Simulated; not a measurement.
# C4O8, a composed functional: a self-consistent calculation at fixed positions

Program: an electronic-structure code (development build), plane waves with its own PAW datasets. The cell is strained, with displaced atoms. It was generated, and needn't be a real material.

## Input

Lengths are in Å, energies in eV and positions fractional. Keys for the starting density, mixing and convergence are left out.

```yaml
crystal:
  lattice:
    - [5.71982344, -0.00414408, -0.10544785]
    - [-0.00414408, 5.53632315, 0.04926008]
    - [-0.10544785, 0.04926008, 5.80479189]
  atoms:
    - { symbol: C, position: [0.99029546, 0.00088553, 0.99639238] }
    - { symbol: C, position: [0.48874483, 0.00533127, 0.50781211] }
    - { symbol: C, position: [0.49219678, 0.50616995, 0.99140049] }
    - { symbol: C, position: [0.00253201, 0.49825453, 0.49612617] }
    - { symbol: O, position: [0.10512206, 0.10810273, 0.10601775] }
    - { symbol: O, position: [0.39619914, 0.87559164, 0.61841659] }
    - { symbol: O, position: [0.6062988, 0.4049407, 0.88825974] }
    - { symbol: O, position: [0.88951269, 0.59851671, 0.37592378] }
    - { symbol: O, position: [0.88026107, 0.89689173, 0.87805402] }
    - { symbol: O, position: [0.60415173, 0.11480544, 0.40667363] }
    - { symbol: O, position: [0.39055346, 0.6080054, 0.12666008] }
    - { symbol: O, position: [0.11788608, 0.41454413, 0.57990374] }
kpoints:
  mp_grid: { grid: [3, 3, 3], shift: [0.0, 0.0, 0.5] }
magnetization:
  spin_polarized: false
scf:
  occupations: { method: fermi_dirac }
  lower_state_search: "off"
hamiltonian:
  pseudopotentials: { kind: paw }
  xc: { exchange: slater, correlation: pbe }
basis:
  ecutwfc: 420
```

## Result

- Free energy: -5315.6344 eV per cell, -442.9695 eV per atom (its zero depends on the PAW datasets)
- Energy extrapolated to zero smearing: -5315.6344 eV per cell
- Valence electrons: 64
- k-points at the start of the run: 14
- Spin: not polarised

Electrons near each atom are the smooth valence density's integral over a sphere (radii in Å: C 1.06, O 0.95). The spheres may overlap, only waves up to 11 Å⁻¹ are summed, and the values aren't ionic charges.

| Atom | Electrons |
|---|---|
| C 1 | 6.91 |
| C 2 | 6.83 |
| C 3 | 6.62 |
| C 4 | 7.94 |
| O 5 | 6.16 |
| O 6 | 6.11 |
| O 7 | 6.18 |
| O 8 | 6.20 |
| O 9 | 6.15 |
| O 10 | 6.16 |
| O 11 | 6.01 |
| O 12 | 6.55 |

Long-wave Fourier components of the smooth valence density, as its integral over the cell times exp(-iG·r), in electrons:

| h k l | d, Å | Re | Im |
|---|---|---|---|
| 0 0 1 | 5.801 | -1.09 | -0.28 |
| 1 0 0 | 5.717 | -0.65 | -0.08 |
| 0 1 0 | 5.536 | -1.40 | 0.91 |
| 1 0 -1 | 4.149 | 1.17 | 2.25 |
| 0 1 1 | 4.040 | 0.16 | 2.09 |
| 1 0 1 | 3.999 | -0.61 | -0.64 |
| 1 -1 0 | 3.979 | -0.18 | 1.17 |
| 1 1 0 | 3.975 | 0.35 | 0.43 |
| 0 1 -1 | 3.971 | 1.99 | -1.54 |
| 1 -1 -1 | 3.341 | 27.3 | -0.46 |
| 1 1 -1 | 3.299 | 26.5 | -2.11 |
| 1 1 1 | 3.259 | 24.7 | -0.44 |
| 1 -1 1 | 3.225 | 26.4 | 0.18 |
| 0 0 2 | 2.901 | 14.2 | 0.61 |

This state isn't known to be the ground state.
